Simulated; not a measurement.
# As4Nd2Co4, PBE: a self-consistent calculation at fixed positions

Program: an electronic-structure code (development build), plane waves with its own PAW datasets. The cell is a known structure type with other elements put in, then strained and with its atoms displaced. It was generated, and needn't be a real material.

## Input

Lengths are in Å, energies in eV and positions fractional. Keys for the starting density, mixing and convergence are left out.

```yaml
crystal:
  lattice:
    - [4.082836, 0.051875, 0.009028]
    - [0.051875, 4.104148, 0.014261]
    - [0.021995, 0.034746, 10.038487]
  atoms:
    - { symbol: As, position: [0.781221, 0.229703, 0.496555] }
    - { symbol: As, position: [0.191536, 0.764781, 0.465051] }
    - { symbol: As, position: [0.209121, 0.276721, 0.855949] }
    - { symbol: As, position: [0.795906, 0.710355, 0.134365] }
    - { symbol: Nd, position: [0.268414, 0.238389, 0.233758] }
    - { symbol: Nd, position: [0.70589, 0.813692, 0.793545] }
    - { symbol: Co, position: [0.765849, 0.198297, 0.011463] }
    - { symbol: Co, position: [0.29786, 0.768541, 0.039586] }
    - { symbol: Co, position: [0.361545, 0.260703, 0.665215] }
    - { symbol: Co, position: [0.752656, 0.75809, 0.388863] }
kpoints:
  mp_grid: { grid: [5, 5, 2], shift: [0.0, 0.5, 0.5] }
magnetization:
  spin_polarized: false
scf:
  occupations: { method: fermi_dirac }
  lower_state_search: "off"
hamiltonian:
  pseudopotentials: { kind: paw }
  xc: pbe
basis:
  ecutwfc: 420
```

## Result

- Free energy: -54591.2914 eV per cell, -5459.1291 eV per atom (its zero depends on the PAW datasets)
- Energy extrapolated to zero smearing: -54590.7144 eV per cell
- Valence electrons: 156
- k-points at the start of the run: 25
- Spin: not polarised

Electrons near each atom are the smooth valence density's integral over a sphere (radii in Å: As 1.40, Nd 1.40, Co 1.39). The spheres may overlap, only waves up to 11 Å⁻¹ are summed, and the values aren't ionic charges.

| Atom | Electrons |
|---|---|
| As 1 | 14.31 |
| As 2 | 14.66 |
| As 3 | 14.64 |
| As 4 | 14.57 |
| Nd 5 | 11.67 |
| Nd 6 | 11.68 |
| Co 7 | 16.87 |
| Co 8 | 16.93 |
| Co 9 | 17.08 |
| Co 10 | 17.58 |

Long-wave Fourier components of the smooth valence density, as its integral over the cell times exp(-iG·r), in electrons:

| h k l | d, Å | Re | Im |
|---|---|---|---|
| 0 0 1 | 10.038 | 6.30 | -4.93 |
| 0 0 2 | 5.019 | 24.3 | 1.24 |
| 0 1 0 | 4.103 | 7.94 | -0.18 |
| 1 0 0 | 4.082 | -2.44 | 4.13 |
| 0 1 1 | 3.807 | 28.6 | -0.62 |
| 0 1 -1 | 3.789 | -25.8 | -2.48 |
| 1 0 1 | 3.787 | 13.4 | -12.8 |
| 1 0 -1 | 3.776 | -15.9 | 6.01 |
| 0 0 3 | 3.346 | -2.85 | -30.1 |
| 0 1 2 | 3.187 | -2.47 | 12.3 |
| 1 0 2 | 3.173 | 1.69 | 22.4 |
| 0 1 -2 | 3.166 | 14.5 | 6.64 |
| 1 0 -2 | 3.160 | 16.0 | 3.00 |
| 1 1 0 | 2.931 | -10.8 | 9.85 |

This state isn't known to be the ground state.
